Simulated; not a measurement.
# LaHg, a composed functional: a self-consistent calculation at fixed positions

Program: an electronic-structure code (development build), plane waves with its own PAW datasets. The cell is a crystal's, with a point defect. It was generated, and needn't be a real material.

## Input

Lengths are in Å, energies in eV and positions fractional. Keys for the starting density, mixing and convergence are left out.

```yaml
crystal:
  lattice:
    - [3.830169, 0.041727, 0.060315]
    - [0.041727, 3.925072, 0.04926]
    - [0.062083, 0.050705, 4.035403]
  atoms:
    - { symbol: La, position: [0.519006, 0.462967, 0.505556] }
    - { symbol: Hg, position: [0.998563, 0.984767, 0.967587] }
kpoints:
  mp_grid: { grid: [5, 5, 5], shift: [0.0, 0.0, 0.0] }
magnetization:
  spin_polarized: false
scf:
  occupations: { method: methfessel_paxton, width: 0.0153 }
  lower_state_search: "off"
hamiltonian:
  pseudopotentials: { kind: paw }
  xc:
    exchange: { pbe: { weight: 1.0, kappa: 0.737, mu: 0.1536 } }
    correlation: pbe
basis:
  ecutwfc: 420
```

## Result

- Free energy: -19885.0260 eV per cell, -9942.5130 eV per atom (its zero depends on the PAW datasets)
- Energy extrapolated to zero smearing: -19885.0259 eV per cell
- Valence electrons: 31
- k-points at the start of the run: 63
- Spin: not polarised

Electrons near each atom are the smooth valence density's integral over a sphere (radii in Å: La 1.40, Hg 1.40). The spheres may overlap, only waves up to 11 Å⁻¹ are summed, and the values aren't ionic charges.

| Atom | Electrons |
|---|---|
| La 1 | 8.17 |
| Hg 2 | 18.62 |

Long-wave Fourier components of the smooth valence density, as its integral over the cell times exp(-iG·r), in electrons:

| h k l | d, Å | Re | Im |
|---|---|---|---|
| 0 0 1 | 4.033 | 8.98 | 3.31 |
| 0 1 0 | 3.924 | 9.35 | 0.10 |
| 1 0 0 | 3.828 | 9.28 | 0.81 |
| 0 1 1 | 2.848 | 14.9 | 4.22 |
| 1 0 1 | 2.820 | 15.0 | 1.95 |
| 0 1 -1 | 2.778 | 14.9 | -0.35 |
| 1 1 0 | 2.769 | 14.9 | 1.59 |
| 1 0 -1 | 2.735 | 14.5 | -2.50 |
| 1 -1 0 | 2.712 | 14.4 | -2.11 |
| 1 1 1 | 2.326 | 6.69 | 2.70 |
| 1 -1 1 | 2.255 | 7.03 | 1.90 |
| 1 -1 -1 | 2.245 | 6.65 | -1.92 |
| 1 1 -1 | 2.242 | 6.88 | -1.22 |
| 0 0 2 | 2.017 | 8.63 | 3.00 |

This state isn't known to be the ground state.
